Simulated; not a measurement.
# Bi2YIrO4, ωPBEh: a self-consistent calculation at fixed positions

Program: an electronic-structure code (development build), plane waves with its own PAW datasets. The cell is a known structure type with other elements put in, at an estimated volume. It was generated, and needn't be a real material.

## Input

Lengths are in Å, energies in eV and positions fractional. Keys for the starting density, mixing and convergence are left out.

```yaml
crystal:
  lattice:
    - [3.673173, 0.0, 0.0]
    - [0.0, 3.673173, 0.0]
    - [0.0, 0.0, 9.001757]
  atoms:
    - { symbol: Bi, position: [0.5, 0.5, 0.7414] }
    - { symbol: Bi, position: [0.5, 0.5, 0.2586] }
    - { symbol: "Y", position: [0.0, 0.0, 0.0] }
    - { symbol: Ir, position: [0.0, 0.0, 0.5] }
    - { symbol: O, position: [0.5, 0.0, 0.858] }
    - { symbol: O, position: [0.0, 0.5, 0.858] }
    - { symbol: O, position: [0.5, 0.0, 0.142] }
    - { symbol: O, position: [0.0, 0.5, 0.142] }
kpoints:
  mp_grid: { grid: [3, 3, 1], shift: [0, 0, 0] }
magnetization:
  spin_polarized: false
scf:
  occupations: { method: fermi_dirac, width: 0.0276 }
hamiltonian:
  pseudopotentials: { kind: paw }
  xc: wpbeh
basis:
  ecutwfc: 420
```

## Result

The hybrid ran on the mesh above. Its free energy and density were then corrected to a 5×5×2 mesh, by adding the change that a PBE run showed between the two meshes.

- Free energy: -42820.0091 eV per cell, -5352.5011 eV per atom (its zero depends on the PAW datasets)
- Valence electrons: 82
- k-points at the start of the run: 3
- Spin: not polarised

Electrons near each atom are the smooth valence density's integral over a sphere (radii in Å: Bi 1.40, Y 1.40, Ir 1.40, O 0.95). The spheres may overlap, only waves up to 11 Å⁻¹ are summed, and the values aren't ionic charges.

| Atom | Electrons |
|---|---|
| Bi 1 | 12.97 |
| Bi 2 | 12.97 |
| Y 3 | 9.31 |
| Ir 4 | 15.58 |
| O 5 | 5.88 |
| O 6 | 5.88 |
| O 7 | 5.88 |
| O 8 | 5.88 |

Long-wave Fourier components of the smooth valence density, as its integral over the cell times exp(-iG·r), in electrons:

| h k l | d, Å | Re | Im |
|---|---|---|---|
| 0 0 1 | 9.002 | 7.10 | 0.00 |
| 0 0 2 | 4.501 | -5.20 | 0.00 |
| 0 1 0 | 3.673 | -0.32 | 0.00 |
| 1 0 0 | 3.673 | -0.32 | 0.00 |
| 0 1 1 | 3.401 | -4.03 | 0.00 |
| 0 1 -1 | 3.401 | -4.03 | 0.00 |
| 1 0 1 | 3.401 | -4.03 | 0.00 |
| 1 0 -1 | 3.401 | -4.03 | 0.00 |
| 0 0 3 | 3.001 | -18.1 | 0.00 |
| 0 1 2 | 2.846 | 29.2 | 0.00 |
| 0 1 -2 | 2.846 | 29.2 | 0.00 |
| 1 0 2 | 2.846 | 29.2 | 0.00 |
| 1 0 -2 | 2.846 | 29.2 | 0.00 |
| 1 1 0 | 2.597 | 9.91 | 0.00 |

This state isn't known to be the ground state.
